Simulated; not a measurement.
# Cs2Se6Y2Cd2, r2SCAN: a self-consistent calculation at fixed positions

Program: an electronic-structure code (development build), plane waves with its own PAW datasets. The cell is a known structure type with other elements put in, at an estimated volume. It was generated, and needn't be a real material.

## Input

Lengths are in Å, energies in eV and positions fractional. Keys for the starting density, mixing and convergence are left out.

```yaml
crystal:
  lattice:
    - [4.185573, 0.0, 0.0]
    - [2.092786, -7.992554, 0.0]
    - [0.0, 0.0, -11.046297]
  atoms:
    - { symbol: Cs, position: [0.74095, 0.5181, 0.75] }
    - { symbol: Cs, position: [0.25905, 0.4819, 0.25] }
    - { symbol: Se, position: [0.3813, 0.2374, 0.9422] }
    - { symbol: Se, position: [0.6187, 0.7626, 0.4422] }
    - { symbol: Se, position: [0.6187, 0.7626, 0.0578] }
    - { symbol: Se, position: [0.3813, 0.2374, 0.5578] }
    - { symbol: "Y", position: [0.0, 0.0, 0.0] }
    - { symbol: "Y", position: [0.0, 0.0, 0.5] }
    - { symbol: Se, position: [0.05435, 0.8913, 0.75] }
    - { symbol: Se, position: [0.94565, 0.1087, 0.25] }
    - { symbol: Cd, position: [0.45945, 0.0811, 0.75] }
    - { symbol: Cd, position: [0.54055, 0.9189, 0.25] }
kpoints:
  mp_grid: { grid: [5, 3, 2], shift: [0.5, 0.5, 0.5] }
magnetization:
  spin_polarized: false
scf:
  occupations: { method: gaussian, width: 0.1278 }
  lower_state_search: "off"
hamiltonian:
  pseudopotentials: { kind: paw }
  xc: r2scan
basis:
  ecutwfc: 500
```

## Result

- Free energy: -68515.2896 eV per cell, -5709.6075 eV per atom (its zero depends on the PAW datasets)
- Energy extrapolated to zero smearing: -68515.2896 eV per cell
- Valence electrons: 176
- k-points at the start of the run: 8
- Spin: not polarised

Electrons near each atom are the smooth valence density's integral over a sphere (radii in Å: Cs 1.40, Se 1.40, Y 1.40, Cd 1.40). The spheres may overlap, only waves up to 11 Å⁻¹ are summed, and the values aren't ionic charges.

| Atom | Electrons |
|---|---|
| Cs 1 | 6.70 |
| Cs 2 | 6.70 |
| Se 3 | 15.18 |
| Se 4 | 15.18 |
| Se 5 | 15.18 |
| Se 6 | 15.18 |
| Y 7 | 8.73 |
| Y 8 | 8.73 |
| Se 9 | 15.22 |
| Se 10 | 15.22 |
| Cd 11 | 19.02 |
| Cd 12 | 19.02 |

Long-wave Fourier components of the smooth valence density, as its integral over the cell times exp(-iG·r), in electrons:

| h k l | d, Å | Re | Im |
|---|---|---|---|
| 0 1 0 | 7.993 | 65.1 | 0.00 |
| 0 1 1 | 6.475 | 18.4 | 0.00 |
| 0 1 -1 | 6.475 | -18.4 | 0.00 |
| 0 0 2 | 5.523 | -16.4 | 0.00 |
| 0 1 2 | 4.544 | -21.0 | 0.00 |
| 0 1 -2 | 4.544 | -21.0 | 0.00 |
| 1 0 0 | 4.049 | -31.0 | 0.00 |
| 1 1 0 | 4.049 | -31.0 | 0.00 |
| 0 2 0 | 3.996 | -6.36 | 0.00 |
| 1 0 1 | 3.802 | 19.4 | 0.00 |
| 1 0 -1 | 3.802 | -19.4 | 0.00 |
| 1 1 1 | 3.802 | -19.4 | 0.00 |
| 1 1 -1 | 3.802 | 19.4 | 0.00 |
| 0 2 1 | 3.758 | 6.35 | 0.00 |

This state isn't known to be the ground state.
